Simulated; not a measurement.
# B2N3Ce3Ni2, PBE: a self-consistent calculation at fixed positions

Program: an electronic-structure code (development build), plane waves with its own PAW datasets. The cell is strained, with displaced atoms. It was generated, and needn't be a real material.

## Input

Lengths are in Å, energies in eV and positions fractional. Keys for the starting density, mixing and convergence are left out.

```yaml
crystal:
  lattice:
    - [0.042879, 3.544143, -0.038921]
    - [3.541352, 0.042879, -0.029354]
    - [1.87523, 1.903714, -10.314044]
  atoms:
    - { symbol: B, position: [0.189049, 0.174573, 0.607919] }
    - { symbol: B, position: [0.810587, 0.800957, 0.392468] }
    - { symbol: "N", position: [0.122681, 0.120787, 0.769738] }
    - { symbol: "N", position: [0.869805, 0.892006, 0.231167] }
    - { symbol: Ce, position: [0.373522, 0.364659, 0.252533] }
    - { symbol: Ce, position: [0.659575, 0.636644, 0.74582] }
    - { symbol: "N", position: [0.488468, 0.504533, 0.996967] }
    - { symbol: Ce, position: [0.013339, 0.998628, 0.996256] }
    - { symbol: Ni, position: [0.226848, 0.752266, 0.496149] }
    - { symbol: Ni, position: [0.749385, 0.253764, 0.501022] }
kpoints:
  mp_grid: { grid: [5, 5, 2], shift: [0.5, 0.0, 0.0] }
magnetization:
  spin_polarized: false
scf:
  occupations: { method: fermi_dirac }
  lower_state_search: "off"
hamiltonian:
  pseudopotentials: { kind: paw }
  xc: pbe
basis:
  ecutwfc: 420
```

## Result

- Free energy: -32880.5565 eV per cell, -3288.0556 eV per atom (its zero depends on the PAW datasets)
- Energy extrapolated to zero smearing: -32880.3700 eV per cell
- Valence electrons: 93
- k-points at the start of the run: 26
- Spin: not polarised

Electrons near each atom are the smooth valence density's integral over a sphere (radii in Å: B 1.15, N 1.02, Ce 1.40, Ni 1.38). The spheres may overlap, only waves up to 11 Å⁻¹ are summed, and the values aren't ionic charges.

| Atom | Electrons |
|---|---|
| B 1 | 3.11 |
| B 2 | 3.16 |
| N 3 | 4.95 |
| N 4 | 4.93 |
| Ce 5 | 9.47 |
| Ce 6 | 9.48 |
| N 7 | 4.78 |
| Ce 8 | 9.53 |
| Ni 9 | 18.27 |
| Ni 10 | 18.26 |

Long-wave Fourier components of the smooth valence density, as its integral over the cell times exp(-iG·r), in electrons:

| h k l | d, Å | Re | Im |
|---|---|---|---|
| 0 0 1 | 10.277 | -22.9 | 0.04 |
| 0 0 2 | 5.138 | 20.9 | 1.02 |
| 1 0 1 | 3.504 | -2.43 | 0.09 |
| 0 1 1 | 3.498 | 0.53 | 0.03 |
| 0 1 0 | 3.480 | 1.24 | 0.07 |
| 1 0 0 | 3.479 | 3.42 | 0.26 |
| 0 0 3 | 3.426 | -20.0 | -0.11 |
| 1 0 2 | 3.175 | 4.78 | -1.01 |
| 0 1 2 | 3.166 | 0.83 | 0.29 |
| 0 1 -1 | 3.125 | 2.09 | -0.02 |
| 1 0 -1 | 3.120 | 0.61 | -1.80 |
| 1 0 3 | 2.712 | -0.35 | -1.36 |
| 0 1 3 | 2.704 | 3.87 | 0.74 |
| 0 1 -2 | 2.662 | 2.32 | 0.36 |

This state isn't known to be the ground state.
